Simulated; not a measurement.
# Sb2K4Be, PBE: a self-consistent calculation at fixed positions

Program: an electronic-structure code (development build), plane waves with its own PAW datasets. The cell is a known structure type with other elements put in, then strained and with its atoms displaced. It was generated, and needn't be a real material.

## Input

Lengths are in Å, energies in eV and positions fractional. Keys for the starting density, mixing and convergence are left out.

```yaml
crystal:
  lattice:
    - [5.76732, -0.070737, -0.016794]
    - [-2.944919, 5.177415, 0.008837]
    - [0.015663, -3.427266, 8.938633]
  atoms:
    - { symbol: Sb, position: [0.077509, 0.168873, 0.23754] }
    - { symbol: Sb, position: [0.928822, 0.857573, 0.766173] }
    - { symbol: K, position: [0.373758, 0.760926, 0.123398] }
    - { symbol: K, position: [0.618112, 0.240478, 0.870024] }
    - { symbol: K, position: [0.195655, 0.415869, 0.627406] }
    - { symbol: K, position: [0.770824, 0.562449, 0.368447] }
    - { symbol: Be, position: [0.007672, 0.012937, 0.001049] }
kpoints:
  mp_grid: { grid: [4, 4, 2], shift: [0.5, 0.0, 0.5] }
magnetization:
  spin_polarized: false
scf:
  occupations: { method: fermi_dirac, width: 0.0353 }
  lower_state_search: "off"
hamiltonian:
  pseudopotentials: { kind: paw }
  xc: pbe
basis:
  ecutwfc: 420
```

## Result

- Free energy: -19214.9528 eV per cell, -2744.9933 eV per atom (its zero depends on the PAW datasets)
- Energy extrapolated to zero smearing: -19214.9528 eV per cell
- Valence electrons: 68
- k-points at the start of the run: 16
- Spin: not polarised

Electrons near each atom are the smooth valence density's integral over a sphere (radii in Å: Sb 1.40, K 1.40, Be 1.31). The spheres may overlap, only waves up to 11 Å⁻¹ are summed, and the values aren't ionic charges.

| Atom | Electrons |
|---|---|
| Sb 1 | 13.31 |
| Sb 2 | 13.31 |
| K 3 | 7.84 |
| K 4 | 7.84 |
| K 5 | 7.83 |
| K 6 | 7.84 |
| Be 7 | 2.23 |

Long-wave Fourier components of the smooth valence density, as its integral over the cell times exp(-iG·r), in electrons:

| h k l | d, Å | Re | Im |
|---|---|---|---|
| 0 0 1 | 8.939 | 4.52 | 0.04 |
| 0 1 -1 | 5.049 | 17.8 | -1.20 |
| 1 -1 0 | 4.998 | 15.7 | 1.22 |
| 1 0 0 | 4.890 | 16.4 | -0.42 |
| 0 1 0 | 4.800 | 3.41 | -2.05 |
| 1 -1 1 | 4.744 | 2.67 | 0.13 |
| 1 0 -1 | 4.674 | 2.11 | -1.22 |
| 0 0 2 | 4.469 | -23.1 | 0.50 |
| 0 1 -2 | 4.079 | -14.3 | 1.31 |
| 1 -1 -1 | 4.060 | -13.6 | -0.59 |
| 1 0 1 | 3.987 | -12.8 | 0.44 |
| 0 1 1 | 3.711 | 4.80 | 2.50 |
| 1 -1 2 | 3.680 | 4.27 | 0.68 |
| 1 0 -2 | 3.658 | 3.90 | 0.67 |

This state isn't known to be the ground state.
